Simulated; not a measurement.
# Ir3GaB, a composed functional: a self-consistent calculation at fixed positions

Program: an electronic-structure code (development build), plane waves with its own PAW datasets. The cell is a known structure type with other elements put in, at an estimated volume. It was generated, and needn't be a real material.

## Input

Lengths are in Å, energies in eV and positions fractional. Keys for the starting density, mixing and convergence are left out.

```yaml
crystal:
  lattice:
    - [4.17149148, 0.0, 0.0]
    - [0.0, 4.17149148, 0.0]
    - [0.0, 0.0, 4.17149148]
  atoms:
    - { symbol: Ir, position: [0.0, 0.5, 0.5] }
    - { symbol: Ir, position: [0.5, 0.0, 0.5] }
    - { symbol: Ir, position: [0.5, 0.5, 0.0] }
    - { symbol: Ga, position: [0.0, 0.0, 0.0] }
    - { symbol: B, position: [0.5, 0.5, 0.5] }
kpoints:
  mp_grid: { grid: [4, 4, 4], shift: [0.0, 0.0, 0.0] }
magnetization:
  spin_polarized: false
scf:
  occupations: { method: fermi_dirac }
  lower_state_search: "off"
hamiltonian:
  pseudopotentials: { kind: paw }
  xc:
    exchange: { pbe: { weight: 1.0, kappa: 0.689, mu: 0.2574 } }
    correlation: { pbe: { weight: 1.0, beta: 0.0783 } }
basis:
  ecutwfc: 420
```

## Result

- Free energy: -39891.3579 eV per cell, -7978.2716 eV per atom (its zero depends on the PAW datasets)
- Energy extrapolated to zero smearing: -39891.3254 eV per cell
- Valence electrons: 67
- k-points at the start of the run: 10
- Spin: not polarised

Electrons near each atom are the smooth valence density's integral over a sphere (radii in Å: Ir 1.40, Ga 1.40, B 1.15). The spheres may overlap, only waves up to 11 Å⁻¹ are summed, and the values aren't ionic charges.

| Atom | Electrons |
|---|---|
| Ir 1 | 16.04 |
| Ir 2 | 16.04 |
| Ir 3 | 16.04 |
| Ga 4 | 11.80 |
| B 5 | 3.86 |

Long-wave Fourier components of the smooth valence density, as its integral over the cell times exp(-iG·r), in electrons:

| h k l | d, Å | Re | Im |
|---|---|---|---|
| 0 0 1 | 4.171 | -4.21 | 0.00 |
| 0 1 0 | 4.171 | -4.21 | 0.00 |
| 1 0 0 | 4.171 | -4.21 | 0.00 |
| 0 1 1 | 2.950 | 0.47 | 0.00 |
| 0 1 -1 | 2.950 | 0.47 | 0.00 |
| 1 0 1 | 2.950 | 0.47 | 0.00 |
| 1 0 -1 | 2.950 | 0.47 | 0.00 |
| 1 1 0 | 2.950 | 0.47 | 0.00 |
| 1 -1 0 | 2.950 | 0.47 | 0.00 |
| 1 1 1 | 2.408 | 29.9 | 0.00 |
| 1 1 -1 | 2.408 | 29.9 | 0.00 |
| 1 -1 1 | 2.408 | 29.9 | 0.00 |
| 1 -1 -1 | 2.408 | 29.9 | 0.00 |
| 0 0 2 | 2.086 | 26.1 | 0.00 |

This state isn't known to be the ground state.
